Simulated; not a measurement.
# FPd, PBE0: a self-consistent calculation at fixed positions

Program: an electronic-structure code (development build), plane waves with its own PAW datasets. The cell is a known structure type with other elements put in, at an estimated volume. It was generated, and needn't be a real material.

## Input

Lengths are in Å, energies in eV and positions fractional. Keys for the starting density, mixing and convergence are left out.

```yaml
crystal:
  lattice:
    - [0.0, 2.41334935, 2.41334935]
    - [2.41334935, 0.0, 2.41334935]
    - [2.41334935, 2.41334935, 0.0]
  atoms:
    - { symbol: F, position: [0.0, 0.0, 0.0] }
    - { symbol: Pd, position: [0.5, 0.5, 0.5], spin: 1.0 }
kpoints:
  mp_grid: { grid: [6, 6, 6], shift: [0, 0, 0] }
magnetization:
  spin_polarized: true
scf:
  occupations: { method: fermi_dirac, width: 0.031 }
hamiltonian:
  pseudopotentials: { kind: paw }
  xc: pbe0
basis:
  ecutwfc: 420
```

## Result

- Free energy: -7781.1089 eV per cell, -3890.5545 eV per atom (its zero depends on the PAW datasets)
- Energy extrapolated to zero smearing: -7781.1087 eV per cell
- Valence electrons: 25
- k-points at the start of the run: 16
- Spin: collinear
- Total spin moment of the cell: about 1.0 μB

Electrons near each atom are the smooth valence density's integral over a sphere (radii in Å: F 0.96, Pd 1.40). The spheres may overlap, only waves up to 11 Å⁻¹ are summed, and the values aren't ionic charges. The spin moments are the program's own, from other spheres that don't overlap.

| Atom | Electrons | Spin moment, μB |
|---|---|---|
| F 1 | 6.70 | 0.08 |
| Pd 2 | 16.85 | 0.85 |

Long-wave Fourier components of the smooth valence density, as its integral over the cell times exp(-iG·r), in electrons:

| h k l | d, Å | Re | Im |
|---|---|---|---|
| 0 0 1 | 2.787 | -5.75 | 0.00 |
| 0 1 0 | 2.787 | -5.75 | 0.00 |
| 1 0 0 | 2.787 | -5.75 | 0.00 |
| 1 1 1 | 2.787 | -5.75 | 0.00 |
| 0 1 1 | 2.413 | 14.3 | 0.00 |
| 1 0 1 | 2.413 | 14.5 | 0.00 |
| 1 1 0 | 2.413 | 14.3 | 0.00 |
| 1 2 1 | 1.706 | 8.82 | 0.00 |
| 2 1 1 | 1.706 | 9.09 | 0.00 |
| 0 1 -1 | 1.706 | 9.09 | 0.00 |
| 1 0 -1 | 1.706 | 8.82 | 0.00 |
| 1 1 2 | 1.706 | 9.09 | 0.00 |
| 1 -1 0 | 1.706 | 9.09 | 0.00 |
| 0 1 2 | 1.455 | -1.37 | 0.00 |

This state isn't known to be the ground state.
